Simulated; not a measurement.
# Ge2Ga2Li2, PBEsol with spin-orbit coupling: a self-consistent calculation at fixed positions

Program: an electronic-structure code (development build), plane waves with its own PAW datasets. The cell is a crystal's, with a point defect. It was generated, and needn't be a real material.

## Input

Lengths are in Å, energies in eV and positions fractional. Keys for the starting density, mixing and convergence are left out.

```yaml
crystal:
  lattice:
    - [4.090989, -0.017206, 0.021713]
    - [-2.060396, 3.625482, -0.025205]
    - [0.035277, -0.026917, 6.776069]
  atoms:
    - { symbol: Ge, position: [0.360618, 0.741449, 0.049761] }
    - { symbol: Ga, position: [0.718486, 0.354221, 0.54808] }
    - { symbol: Ga, position: [0.333914, 0.633522, 0.441711] }
    - { symbol: Ge, position: [0.581543, 0.261665, 0.981049] }
    - { symbol: Li, position: [0.997904, 0.981074, 0.244346] }
    - { symbol: Li, position: [0.021102, 0.01046, 0.76616] }
kpoints:
  mp_grid: { grid: [5, 5, 3], shift: [0.5, 0.0, 0.0] }
magnetization:
  noncollinear: true
  spin_orbit: true
scf:
  occupations: { method: fermi_dirac }
hamiltonian:
  pseudopotentials: { kind: paw_fr }
  xc: pbesol
basis:
  ecutwfc: 420
```

## Result

- Free energy: -16398.4430 eV per cell, -2733.0738 eV per atom (its zero depends on the PAW datasets)
- Energy extrapolated to zero smearing: -16398.4082 eV per cell
- Valence electrons: 60
- k-points at the start of the run: 38
- Spin: spinor wavefunctions, with every site's spin moment under 0.01 μB

Electrons near each atom are the smooth valence density's integral over a sphere (radii in Å: Ge 1.40, Ga 1.40, Li 1.40). The spheres may overlap, only waves up to 11 Å⁻¹ are summed, and the values aren't ionic charges.

| Atom | Electrons |
|---|---|
| Ge 1 | 13.50 |
| Ga 2 | 12.14 |
| Ga 3 | 12.21 |
| Ge 4 | 13.48 |
| Li 5 | 2.86 |
| Li 6 | 2.72 |

Long-wave Fourier components of the smooth valence density, as the integral over the cell of the density times exp(-iG·r), in electrons:

| h k l | d, Å | Re | Im |
|---|---|---|---|
| 0 0 1 | 6.776 | 2.71 | -3.16 |
| 0 1 0 | 3.617 | -9.99 | -0.37 |
| 1 -1 0 | 3.573 | -17.9 | -0.78 |
| 1 0 0 | 3.548 | -18.9 | -2.05 |
| 0 0 2 | 3.388 | 29.7 | -2.37 |
| 0 1 -1 | 3.201 | 1.05 | -0.44 |
| 0 1 1 | 3.180 | 19.7 | 0.78 |
| 1 -1 1 | 3.178 | 5.98 | -3.21 |
| 1 0 1 | 3.150 | -16.6 | -1.64 |
| 1 -1 -1 | 3.144 | -10.7 | -5.05 |
| 1 0 -1 | 3.137 | -0.06 | -5.66 |
| 0 1 -2 | 2.482 | -11.6 | -1.76 |
| 1 -1 2 | 2.475 | -21.4 | 2.59 |
| 0 1 2 | 2.463 | -12.7 | -2.76 |

This state isn't known to be the ground state.
